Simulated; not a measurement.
# Sb4Al2Hg, r2SCAN: a self-consistent calculation at fixed positions

Program: an electronic-structure code (development build), plane waves with its own PAW datasets. The cell is a known structure type with other elements put in, then strained and with its atoms displaced. It was generated, and needn't be a real material.

## Input

Lengths are in Å, energies in eV and positions fractional. Keys for the starting density, mixing and convergence are left out.

```yaml
crystal:
  lattice:
    - [0.043965, 5.898495, 0.013973]
    - [5.862739, 0.043965, 0.04705]
    - [2.909634, 2.958247, -5.495975]
  atoms:
    - { symbol: Sb, position: [0.3995, 0.385706, 0.738249] }
    - { symbol: Sb, position: [0.564154, 0.136307, 0.263257] }
    - { symbol: Sb, position: [0.870755, 0.866389, 0.734431] }
    - { symbol: Sb, position: [0.151295, 0.621208, 0.257345] }
    - { symbol: Al, position: [0.72693, 0.228512, 0.512987] }
    - { symbol: Al, position: [0.531637, 0.48569, 0.991006] }
    - { symbol: Hg, position: [0.958578, 0.974362, 0.024823] }
kpoints:
  mp_grid: { grid: [4, 4, 3], shift: [0.0, 0.5, 0.5] }
magnetization:
  spin_polarized: false
scf:
  occupations: { method: fermi_dirac }
  lower_state_search: "off"
hamiltonian:
  pseudopotentials: { kind: paw }
  xc: r2scan
basis:
  ecutwfc: 500
```

## Result

- Free energy: -40900.9559 eV per cell, -5842.9937 eV per atom (its zero depends on the PAW datasets)
- Energy extrapolated to zero smearing: -40900.8914 eV per cell
- Valence electrons: 86
- k-points at the start of the run: 24
- Spin: not polarised

Electrons near each atom are the smooth valence density's integral over a sphere (radii in Å: Sb 1.40, Al 1.40, Hg 1.40). The spheres may overlap, only waves up to 11 Å⁻¹ are summed, and the values aren't ionic charges.

| Atom | Electrons |
|---|---|
| Sb 1 | 13.29 |
| Sb 2 | 13.43 |
| Sb 3 | 13.34 |
| Sb 4 | 13.14 |
| Al 5 | 2.46 |
| Al 6 | 2.78 |
| Hg 7 | 18.83 |

Long-wave Fourier components of the smooth valence density, as its integral over the cell times exp(-iG·r), in electrons:

| h k l | d, Å | Re | Im |
|---|---|---|---|
| 0 0 1 | 5.526 | 13.2 | -2.44 |
| 1 0 0 | 5.213 | 8.69 | 2.87 |
| 0 1 0 | 5.213 | 13.2 | 1.06 |
| 1 0 1 | 5.194 | 8.88 | 2.69 |
| 0 1 1 | 5.145 | 12.8 | 1.37 |
| 1 1 1 | 4.189 | 14.7 | 3.83 |
| 1 -1 0 | 4.127 | 16.5 | -2.89 |
| 1 1 0 | 3.362 | 13.7 | 43.7 |
| 1 -1 1 | 3.319 | 13.1 | 36.5 |
| 1 1 2 | 3.315 | 16.0 | -36.1 |
| 1 -1 -1 | 3.294 | 15.2 | -33.4 |
| 0 1 -1 | 3.142 | 12.6 | 4.85 |
| 1 0 -1 | 3.131 | 16.8 | 2.59 |
| 1 0 2 | 3.118 | 17.0 | 1.64 |

This state isn't known to be the ground state.
